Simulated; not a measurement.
# AgBi2HoO4, PBE: a self-consistent calculation at fixed positions

Program: an electronic-structure code (development build), plane waves with its own PAW datasets. The cell is a known structure type with other elements put in, then strained and with its atoms displaced. It was generated, and needn't be a real material.

## Input

Lengths are in Å, energies in eV and positions fractional. Keys for the starting density, mixing and convergence are left out.

```yaml
crystal:
  lattice:
    - [3.680721, 0.028036, 0.015691]
    - [0.028036, 3.83892, 0.027907]
    - [0.038483, 0.068444, 9.394893]
  atoms:
    - { symbol: Ag, position: [0.03204, 0.98883, 0.491768] }
    - { symbol: Bi, position: [0.484778, 0.483685, 0.742194] }
    - { symbol: Bi, position: [0.494028, 0.50536, 0.265735] }
    - { symbol: Ho, position: [0.034297, 0.984824, 0.985411] }
    - { symbol: O, position: [0.490685, 0.999819, 0.864782] }
    - { symbol: O, position: [0.013878, 0.529785, 0.849736] }
    - { symbol: O, position: [0.502847, 0.988849, 0.139742] }
    - { symbol: O, position: [0.028375, 0.501096, 0.129681] }
kpoints:
  mp_grid: { grid: [5, 5, 2], shift: [0.5, 0.5, 0.5] }
magnetization:
  spin_polarized: false
scf:
  occupations: { method: fermi_dirac }
  lower_state_search: "off"
hamiltonian:
  pseudopotentials: { kind: paw }
  xc: pbe
basis:
  ecutwfc: 420
```

## Result

- Free energy: -45970.8389 eV per cell, -5746.3549 eV per atom (its zero depends on the PAW datasets)
- Energy extrapolated to zero smearing: -45970.5205 eV per cell
- Valence electrons: 94
- k-points at the start of the run: 25
- Spin: not polarised

Electrons near each atom are the smooth valence density's integral over a sphere (radii in Å: Ag 1.40, Bi 1.40, Ho 1.40, O 0.95). The spheres may overlap, only waves up to 11 Å⁻¹ are summed, and the values aren't ionic charges.

| Atom | Electrons |
|---|---|
| Ag 1 | 17.93 |
| Bi 2 | 12.96 |
| Bi 3 | 12.78 |
| Ho 4 | 19.34 |
| O 5 | 5.80 |
| O 6 | 5.81 |
| O 7 | 5.68 |
| O 8 | 5.69 |

Long-wave Fourier components of the smooth valence density, as its integral over the cell times exp(-iG·r), in electrons:

| h k l | d, Å | Re | Im |
|---|---|---|---|
| 0 0 1 | 9.394 | 14.6 | 1.25 |
| 0 0 2 | 4.697 | 7.11 | 5.54 |
| 0 1 0 | 3.838 | 11.0 | 3.19 |
| 1 0 0 | 3.680 | 10.2 | -8.90 |
| 0 1 1 | 3.571 | 3.26 | 1.48 |
| 0 1 -1 | 3.535 | 1.89 | 1.01 |
| 1 0 1 | 3.436 | 2.79 | -0.13 |
| 1 0 -1 | 3.417 | 1.48 | -2.44 |
| 0 0 3 | 3.131 | -11.7 | 0.26 |
| 0 1 2 | 2.993 | 40.6 | 5.70 |
| 0 1 -2 | 2.951 | 41.9 | -0.97 |
| 1 0 2 | 2.909 | 40.2 | -1.43 |
| 1 0 -2 | 2.885 | 38.6 | -6.77 |
| 1 1 0 | 2.676 | 21.0 | -0.20 |

This state isn't known to be the ground state.
